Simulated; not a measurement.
# Mo4N2, PBE: a self-consistent calculation at fixed positions

Program: an electronic-structure code (development build), plane waves with its own PAW datasets. The cell matches entry 1541975 of the Crystallography Open Database, at 0.985 times its volume per atom.

## Input

Lengths are in Å, energies in eV and positions fractional. Keys for the starting density, mixing and convergence are left out.

```yaml
crystal:
  lattice:
    - [0.0, 4.179442, 0.0]
    - [4.179442, 0.0, 0.0]
    - [2.089721, 2.089721, -3.980421]
  atoms:
    - { symbol: Mo, position: [0.258, 0.258, 0.484] }
    - { symbol: Mo, position: [0.008, 0.508, 0.984] }
    - { symbol: Mo, position: [0.492, 0.992, 0.016] }
    - { symbol: Mo, position: [0.742, 0.742, 0.516] }
    - { symbol: "N", position: [0.0, 0.0, 0.0] }
    - { symbol: "N", position: [0.75, 0.25, 0.5] }
kpoints:
  mp_grid: { grid: [5, 5, 5], shift: [0.0, 0.0, 0.0] }
magnetization:
  spin_polarized: false
scf:
  occupations: { method: fermi_dirac }
  lower_state_search: "off"
hamiltonian:
  pseudopotentials: { kind: paw }
  xc: pbe
basis:
  ecutwfc: 420
```

## Result

- Free energy: -20593.6162 eV per cell, -3432.2694 eV per atom (its zero depends on the PAW datasets)
- Energy extrapolated to zero smearing: -20593.5516 eV per cell
- Valence electrons: 66
- k-points at the start of the run: 18
- Spin: not polarised

Electrons near each atom are the smooth valence density's integral over a sphere (radii in Å: Mo 1.40, N 1.02). The spheres may overlap, only waves up to 11 Å⁻¹ are summed, and the values aren't ionic charges.

| Atom | Electrons |
|---|---|
| Mo 1 | 13.15 |
| Mo 2 | 13.15 |
| Mo 3 | 13.15 |
| Mo 4 | 13.15 |
| N 5 | 5.27 |
| N 6 | 5.27 |

Long-wave Fourier components of the smooth valence density, as its integral over the cell times exp(-iG·r), in electrons:

| h k l | d, Å | Re | Im |
|---|---|---|---|
| 0 1 0 | 3.700 | 2.77 | -2.77 |
| 0 1 1 | 3.700 | 2.77 | 2.77 |
| 1 0 0 | 3.700 | 2.77 | 2.77 |
| 1 0 1 | 3.700 | 2.77 | -2.77 |
| 1 1 0 | 2.373 | -17.5 | 0.00 |
| 1 1 2 | 2.373 | -17.5 | 0.00 |
| 1 -1 1 | 2.373 | -17.5 | 0.00 |
| 1 -1 -1 | 2.373 | -17.5 | 0.00 |
| 0 1 2 | 2.240 | 3.96 | -3.96 |
| 0 1 -1 | 2.240 | 3.96 | 3.96 |
| 1 0 2 | 2.240 | 3.96 | 3.96 |
| 1 0 -1 | 2.240 | 3.96 | -3.96 |
| 0 2 1 | 2.090 | 23.2 | 0.00 |
| 2 0 1 | 2.090 | 23.2 | 0.00 |

This state isn't known to be the ground state.
